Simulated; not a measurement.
# BrRb2Os6, r2SCAN: a self-consistent calculation at fixed positions

Program: an electronic-structure code (development build), plane waves with its own PAW datasets. The cell is a known structure type with other elements put in, at an estimated volume. It was generated, and needn't be a real material.

## Input

Lengths are in Å, energies in eV and positions fractional. Keys for the starting density, mixing and convergence are left out.

```yaml
crystal:
  lattice:
    - [0.0, 4.51595206, 4.51595206]
    - [4.51595206, 0.0, 4.51595206]
    - [4.51595206, 4.51595206, 0.0]
  atoms:
    - { symbol: Br, position: [0.0, 0.0, 0.0] }
    - { symbol: Rb, position: [0.25, 0.25, 0.25] }
    - { symbol: Rb, position: [0.75, 0.75, 0.75] }
    - { symbol: Os, position: [0.76, 0.24, 0.24] }
    - { symbol: Os, position: [0.24, 0.76, 0.24] }
    - { symbol: Os, position: [0.24, 0.76, 0.76] }
    - { symbol: Os, position: [0.76, 0.24, 0.76] }
    - { symbol: Os, position: [0.24, 0.24, 0.76] }
    - { symbol: Os, position: [0.76, 0.76, 0.24] }
kpoints:
  mp_grid: { grid: [4, 4, 4], shift: [0.0, 0.0, 0.0] }
magnetization:
  spin_polarized: false
scf:
  occupations: { method: gaussian, width: 0.0456 }
  lower_state_search: "off"
hamiltonian:
  pseudopotentials: { kind: paw }
  xc: r2scan
basis:
  ecutwfc: 500
```

## Result

- Free energy: -77707.5568 eV per cell, -8634.1730 eV per atom (its zero depends on the PAW datasets)
- Energy extrapolated to zero smearing: -77707.5436 eV per cell
- Valence electrons: 121
- k-points at the start of the run: 8
- Spin: not polarised

Electrons near each atom are the smooth valence density's integral over a sphere (radii in Å: Br 1.40, Rb 1.40, Os 1.40). The spheres may overlap, only waves up to 11 Å⁻¹ are summed, and the values aren't ionic charges.

| Atom | Electrons |
|---|---|
| Br 1 | 8.88 |
| Rb 2 | 7.69 |
| Rb 3 | 7.69 |
| Os 4 | 14.78 |
| Os 5 | 14.78 |
| Os 6 | 14.78 |
| Os 7 | 14.78 |
| Os 8 | 14.78 |
| Os 9 | 14.78 |

Long-wave Fourier components of the smooth valence density, as its integral over the cell times exp(-iG·r), in electrons:

| h k l | d, Å | Re | Im |
|---|---|---|---|
| 0 1 0 | 5.215 | 9.99 | 0.00 |
| 1 0 0 | 5.215 | 9.99 | 0.00 |
| 1 1 1 | 5.215 | 9.99 | 0.00 |
| 0 0 1 | 5.215 | 9.99 | 0.00 |
| 0 1 1 | 4.516 | 16.8 | 0.00 |
| 1 0 1 | 4.516 | 16.8 | 0.00 |
| 1 1 0 | 4.516 | 16.8 | 0.00 |
| 1 -1 0 | 3.193 | -6.96 | 0.00 |
| 1 2 1 | 3.193 | -6.96 | 0.00 |
| 2 1 1 | 3.193 | -6.96 | 0.00 |
| 0 1 -1 | 3.193 | -6.96 | 0.00 |
| 1 0 -1 | 3.193 | -6.96 | 0.00 |
| 1 1 2 | 3.193 | -6.96 | 0.00 |
| 0 2 1 | 2.723 | 1.08 | 0.00 |

This state isn't known to be the ground state.
